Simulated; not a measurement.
# Ni2AlGd2, PBE: a self-consistent calculation at fixed positions

Program: an electronic-structure code (development build), plane waves with its own PAW datasets. The cell is a known structure type with other elements put in, then strained and with its atoms displaced. It was generated, and needn't be a real material.

## Input

Lengths are in Å, energies in eV and positions fractional. Keys for the starting density, mixing and convergence are left out.

```yaml
crystal:
  lattice:
    - [-1.941681, 2.76583, 4.421139]
    - [4.040392, 0.020784, 0.062053]
    - [1.969571, 2.773193, -4.412486]
  atoms:
    - { symbol: Ni, position: [0.718387, 0.523694, 0.713327] }
    - { symbol: Ni, position: [0.278063, 0.501655, 0.276423] }
    - { symbol: Al, position: [0.000394, 0.994381, 0.011744] }
    - { symbol: Gd, position: [0.299454, 0.792332, 0.700205] }
    - { symbol: Gd, position: [0.716467, 0.221148, 0.296567] }
kpoints:
  mp_grid: { grid: [4, 5, 4], shift: [0.0, 0.0, 0.5] }
magnetization:
  spin_polarized: false
scf:
  occupations: { method: fermi_dirac }
  lower_state_search: "off"
hamiltonian:
  pseudopotentials: { kind: paw }
  xc: pbe
basis:
  ecutwfc: 420
```

## Result

- Free energy: -30869.8066 eV per cell, -6173.9613 eV per atom (its zero depends on the PAW datasets)
- Energy extrapolated to zero smearing: -30868.9579 eV per cell
- Valence electrons: 75
- k-points at the start of the run: 40
- Spin: not polarised

Electrons near each atom are the smooth valence density's integral over a sphere (radii in Å: Ni 1.38, Al 1.40, Gd 1.40). The spheres may overlap, only waves up to 11 Å⁻¹ are summed, and the values aren't ionic charges.

| Atom | Electrons |
|---|---|
| Ni 1 | 17.61 |
| Ni 2 | 17.63 |
| Al 3 | 2.16 |
| Gd 4 | 15.88 |
| Gd 5 | 15.88 |

Long-wave Fourier components of the smooth valence density, as its integral over the cell times exp(-iG·r), in electrons:

| h k l | d, Å | Re | Im |
|---|---|---|---|
| 1 0 0 | 4.707 | -11.6 | 0.29 |
| 0 0 1 | 4.695 | -13.1 | -0.42 |
| 1 0 -1 | 4.446 | 9.94 | 0.85 |
| 0 1 0 | 3.719 | -23.1 | 2.19 |
| 1 -1 -1 | 3.637 | -20.4 | -1.85 |
| 0 1 1 | 3.279 | -18.2 | 0.53 |
| 1 -1 0 | 3.248 | -14.6 | 0.79 |
| 1 0 1 | 2.769 | -4.21 | -1.87 |
| 1 1 0 | 2.672 | 19.9 | -1.74 |
| 0 1 -1 | 2.651 | 23.1 | -1.57 |
| 2 0 -1 | 2.617 | 9.28 | -1.43 |
| 1 0 -2 | 2.610 | 9.00 | -0.68 |
| 1 -1 -2 | 2.607 | 18.5 | -0.29 |
| 2 -1 -1 | 2.595 | 21.4 | -0.59 |

This state isn't known to be the ground state.
